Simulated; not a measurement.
# NBa2H, a composed functional: a self-consistent calculation at fixed positions

Program: an electronic-structure code (development build), plane waves with its own PAW datasets. The cell matches entry 4030485 of the Crystallography Open Database, at 1.031 times its volume per atom.

## Input

Lengths are in Å, energies in eV and positions fractional. Keys for the starting density, mixing and convergence are left out.

```yaml
crystal:
  lattice:
    - [4.067451, 0.0, 0.0]
    - [-2.033726, 3.522518, 0.0]
    - [0.0, -2.348342, 6.901331]
  atoms:
    - { symbol: "N", position: [0.5, 0.0, 0.5] }
    - { symbol: Ba, position: [0.24004, 0.48008, 0.72012] }
    - { symbol: Ba, position: [0.75996, 0.51992, 0.27988] }
    - { symbol: H, position: [0.0, 0.0, 0.0] }
kpoints:
  mp_grid: { grid: [3, 3, 2], shift: [0, 0, 0] }
magnetization:
  spin_polarized: false
scf:
  occupations: { method: fermi_dirac, width: 0.0161 }
hamiltonian:
  pseudopotentials: { kind: paw }
  xc: { preset: r2scan0, exx: 0.098 }
basis:
  ecutwfc: 500
```

## Result

The hybrid ran on the mesh above. Its free energy and density were then corrected to a 5×5×3 mesh, by adding the change that an r2SCAN run showed between the two meshes.

- Free energy: -12332.2834 eV per cell, -3083.0709 eV per atom (its zero depends on the PAW datasets)
- Valence electrons: 26
- k-points at the start of the run: 8
- Spin: not polarised

Electrons near each atom are the smooth valence density's integral over a sphere (radii in Å: N 1.02, Ba 1.40, H 0.66). The spheres may overlap, only waves up to 11 Å⁻¹ are summed, and the values aren't ionic charges.

| Atom | Electrons |
|---|---|
| N 1 | 4.66 |
| Ba 2 | 7.40 |
| Ba 3 | 7.40 |
| H 4 | 0.61 |

Long-wave Fourier components of the smooth valence density, as its integral over the cell times exp(-iG·r), in electrons:

| h k l | d, Å | Re | Im |
|---|---|---|---|
| 0 0 1 | 6.901 | -6.93 | 0.00 |
| 0 1 -1 | 3.473 | -2.60 | 0.00 |
| 1 0 0 | 3.473 | -2.60 | 0.00 |
| 1 -1 0 | 3.473 | -2.60 | 0.00 |
| 0 0 2 | 3.451 | -3.13 | 0.00 |
| 0 1 0 | 3.335 | -3.34 | 0.00 |
| 1 0 -1 | 3.335 | -3.34 | 0.00 |
| 1 -1 1 | 3.335 | -3.34 | 0.00 |
| 0 1 -2 | 2.912 | 10.7 | 0.00 |
| 1 0 1 | 2.912 | 10.7 | 0.00 |
| 1 -1 -1 | 2.912 | 10.7 | 0.00 |
| 0 1 1 | 2.683 | -0.79 | 0.00 |
| 1 -1 2 | 2.683 | -0.79 | 0.00 |
| 1 0 -2 | 2.683 | -0.79 | 0.00 |

This state isn't known to be the ground state.
